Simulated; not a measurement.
# PtF6RhW, PBE: a self-consistent calculation at fixed positions

Program: an electronic-structure code (development build), plane waves with its own PAW datasets. The cell is a crystal's, with a point defect. It was generated, and needn't be a real material.

## Input

Lengths are in Å, energies in eV and positions fractional. Keys for the starting density, mixing and convergence are left out.

```yaml
crystal:
  lattice:
    - [2.527925, 4.400921, 0.02898]
    - [-2.471194, 4.368167, -0.07104]
    - [0.073612, -2.945492, 4.686078]
  atoms:
    - { symbol: Pt, position: [0.003306, 0.990966, 0.990346] }
    - { symbol: F, position: [0.225777, 0.616766, 0.711056] }
    - { symbol: F, position: [0.895997, 0.230415, 0.748706] }
    - { symbol: F, position: [0.638601, 0.84672, 0.755395] }
    - { symbol: F, position: [0.743896, 0.388287, 0.274609] }
    - { symbol: F, position: [0.118946, 0.747162, 0.234054] }
    - { symbol: F, position: [0.32557, 0.147607, 0.251358] }
    - { symbol: Rh, position: [0.480693, 0.508442, 0.504318] }
    - { symbol: W, position: [0.769336, 0.762146, 0.387662] }
kpoints:
  mp_grid: { grid: [4, 5, 4], shift: [0.0, 0.0, 0.0] }
magnetization:
  spin_polarized: false
scf:
  occupations: { method: fermi_dirac }
  lower_state_search: "off"
hamiltonian:
  pseudopotentials: { kind: paw }
  xc: pbe
basis:
  ecutwfc: 420
```

## Result

- Free energy: -34142.9011 eV per cell, -3793.6557 eV per atom (its zero depends on the PAW datasets)
- Energy extrapolated to zero smearing: -34142.7687 eV per cell
- Valence electrons: 91
- k-points at the start of the run: 42
- Spin: not polarised

Electrons near each atom are the smooth valence density's integral over a sphere (radii in Å: Pt 1.40, F 0.96, Rh 1.40, W 1.40). The spheres may overlap, only waves up to 11 Å⁻¹ are summed, and the values aren't ionic charges.

| Atom | Electrons |
|---|---|
| Pt 1 | 17.94 |
| F 2 | 6.91 |
| F 3 | 6.78 |
| F 4 | 6.85 |
| F 5 | 7.01 |
| F 6 | 6.81 |
| F 7 | 6.88 |
| Rh 8 | 17.37 |
| W 9 | 13.02 |

Long-wave Fourier components of the smooth valence density, as its integral over the cell times exp(-iG·r), in electrons:

| h k l | d, Å | Re | Im |
|---|---|---|---|
| 0 0 1 | 4.669 | -9.04 | -5.44 |
| 1 0 0 | 4.204 | 5.01 | 6.63 |
| 1 1 -1 | 4.196 | 6.20 | -8.68 |
| 0 1 0 | 4.080 | -0.23 | 11.3 |
| 0 1 -1 | 3.741 | 26.0 | -7.13 |
| 1 1 0 | 3.700 | 19.8 | 2.27 |
| 1 0 -1 | 3.656 | 24.2 | -5.25 |
| 1 0 1 | 2.772 | 18.7 | -3.61 |
| 1 1 -2 | 2.750 | 13.6 | 9.43 |
| 0 1 1 | 2.668 | 20.0 | -3.65 |
| 2 1 -1 | 2.538 | 7.70 | 1.69 |
| 1 2 -1 | 2.508 | 8.32 | 2.53 |
| 1 -1 0 | 2.498 | 14.5 | 0.90 |
| 0 1 -2 | 2.393 | 2.88 | -0.71 |

This state isn't known to be the ground state.
